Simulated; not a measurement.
# Au4Lu2, a composed functional: a self-consistent calculation at fixed positions

Program: an electronic-structure code (development build), plane waves with its own PAW datasets. The cell is a known structure type with other elements put in, at an estimated volume. It was generated, and needn't be a real material.

## Input

Lengths are in Å, energies in eV and positions fractional. Keys for the starting density, mixing and convergence are left out.

```yaml
crystal:
  lattice:
    - [0.0, 3.886122, 3.886122]
    - [3.886122, 0.0, 3.886122]
    - [3.886122, 3.886122, 0.0]
  atoms:
    - { symbol: Au, position: [0.625, 0.625, 0.625] }
    - { symbol: Au, position: [0.125, 0.625, 0.625] }
    - { symbol: Au, position: [0.625, 0.625, 0.125] }
    - { symbol: Au, position: [0.625, 0.125, 0.625] }
    - { symbol: Lu, position: [0.0, 0.0, 0.0] }
    - { symbol: Lu, position: [0.25, 0.25, 0.25] }
kpoints:
  mp_grid: { grid: [2, 2, 2], shift: [0, 0, 0] }
magnetization:
  spin_polarized: false
scf:
  occupations: { method: fermi_dirac }
hamiltonian:
  pseudopotentials: { kind: paw }
  xc:
    exchange: pbe
    correlation: pbe
    exx: { coeff: 0.194, omega: 0.293 }
basis:
  ecutwfc: 420
```

## Result

The hybrid ran on the mesh above. Its free energy and density were then corrected to a 4×4×4 mesh, by adding the change that a PBE run showed between the two meshes.

- Free energy: -82073.5936 eV per cell, -13678.9323 eV per atom (its zero depends on the PAW datasets)
- Valence electrons: 126
- k-points at the start of the run: 3
- Spin: not polarised

Electrons near each atom are the smooth valence density's integral over a sphere (radii in Å: Au 1.40, Lu 1.40). The spheres may overlap, only waves up to 11 Å⁻¹ are summed, and the values aren't ionic charges.

| Atom | Electrons |
|---|---|
| Au 1 | 18.04 |
| Au 2 | 18.04 |
| Au 3 | 18.04 |
| Au 4 | 18.04 |
| Lu 5 | 22.75 |
| Lu 6 | 22.75 |

Long-wave Fourier components of the smooth valence density, as its integral over the cell times exp(-iG·r), in electrons:

| h k l | d, Å | Re | Im |
|---|---|---|---|
| 0 0 1 | 4.487 | -0.93 | 0.93 |
| 0 1 0 | 4.487 | -0.93 | 0.93 |
| 1 0 0 | 4.487 | -0.93 | 0.93 |
| 1 1 1 | 4.487 | -0.93 | -0.93 |
| 0 1 -1 | 2.748 | 32.4 | 0.00 |
| 1 0 -1 | 2.748 | 32.4 | 0.00 |
| 1 1 2 | 2.748 | 32.4 | 0.00 |
| 1 -1 0 | 2.748 | 32.4 | 0.00 |
| 1 2 1 | 2.748 | 32.4 | 0.00 |
| 2 1 1 | 2.748 | 32.4 | 0.00 |
| 0 1 2 | 2.343 | 27.1 | 27.1 |
| 0 2 1 | 2.343 | 27.1 | 27.1 |
| 1 0 2 | 2.343 | 27.1 | 27.1 |
| 1 1 -1 | 2.343 | 27.1 | -27.1 |

This state isn't known to be the ground state.
